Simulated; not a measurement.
# Tb4Pt4, r2SCAN: a self-consistent calculation at fixed positions

Program: an electronic-structure code (development build), plane waves with its own PAW datasets. The cell matches entry 1523377 of the Crystallography Open Database, at 0.992 times its volume per atom.

## Input

Lengths are in Å, energies in eV and positions fractional. Keys for the starting density, mixing and convergence are left out.

```yaml
crystal:
  lattice:
    - [6.99351179, 0.0, 0.0]
    - [0.0, 4.47752288, 0.0]
    - [0.0, 0.0, 5.54853837]
  atoms:
    - { symbol: Tb, position: [0.0334, 0.25, 0.662], spin: 6.0 }
    - { symbol: Tb, position: [0.4666, 0.75, 0.162], spin: 6.0 }
    - { symbol: Tb, position: [0.5334, 0.25, 0.838], spin: 6.0 }
    - { symbol: Tb, position: [0.9666, 0.75, 0.338], spin: 6.0 }
    - { symbol: Pt, position: [0.177, 0.25, 0.148], spin: 0.0 }
    - { symbol: Pt, position: [0.323, 0.75, 0.648], spin: 0.0 }
    - { symbol: Pt, position: [0.677, 0.25, 0.352], spin: 0.0 }
    - { symbol: Pt, position: [0.823, 0.75, 0.852], spin: 0.0 }
kpoints:
  mp_grid: { grid: [3, 4, 3], shift: [0.0, 0.5, 0.0] }
magnetization:
  spin_polarized: true
scf:
  occupations: { method: gaussian, width: 0.1101 }
hamiltonian:
  pseudopotentials: { kind: paw }
  xc: r2scan
basis:
  ecutwfc: 500
```

## Result

- Free energy: -89981.1605 eV per cell, -11247.6451 eV per atom (its zero depends on the PAW datasets)
- Energy extrapolated to zero smearing: -89981.1465 eV per cell
- Valence electrons: 148
- k-points at the start of the run: 8
- Spin: collinear
- Total spin moment of the cell: about 24.5 μB

Electrons near each atom are the smooth valence density's integral over a sphere (radii in Å: Tb 1.40, Pt 1.40). The spheres may overlap, only waves up to 11 Å⁻¹ are summed, and the values aren't ionic charges. The spin moments are the program's own, from other spheres that don't overlap.

| Atom | Electrons | Spin moment, μB |
|---|---|---|
| Tb 1 | 16.90 | 5.99 |
| Tb 2 | 16.90 | 5.99 |
| Tb 3 | 16.90 | 5.99 |
| Tb 4 | 16.90 | 5.99 |
| Pt 5 | 17.06 | 0.00 |
| Pt 6 | 17.06 | 0.00 |
| Pt 7 | 17.06 | 0.00 |
| Pt 8 | 17.06 | 0.00 |

Long-wave Fourier components of the smooth valence density, as its integral over the cell times exp(-iG·r), in electrons:

| h k l | d, Å | Re | Im |
|---|---|---|---|
| 1 0 1 | 4.347 | -14.7 | 0.00 |
| 1 0 -1 | 4.347 | -14.7 | 0.00 |
| 2 0 0 | 3.497 | 16.7 | 0.00 |
| 0 1 1 | 3.485 | 3.70 | 0.00 |
| 0 1 -1 | 3.485 | -3.70 | 0.00 |
| 1 1 1 | 3.119 | -19.1 | 0.00 |
| 1 1 -1 | 3.119 | -19.1 | 0.00 |
| 1 -1 1 | 3.119 | 19.1 | 0.00 |
| 1 -1 -1 | 3.119 | 19.1 | 0.00 |
| 2 0 1 | 2.958 | -11.6 | 0.00 |
| 2 0 -1 | 2.958 | 11.6 | 0.00 |
| 0 0 2 | 2.774 | -30.8 | 0.00 |
| 2 1 0 | 2.756 | -49.2 | 0.00 |
| 2 -1 0 | 2.756 | 49.2 | 0.00 |

This state isn't known to be the ground state. An open f shell has many self-consistent states, and a run often ends in a higher one.
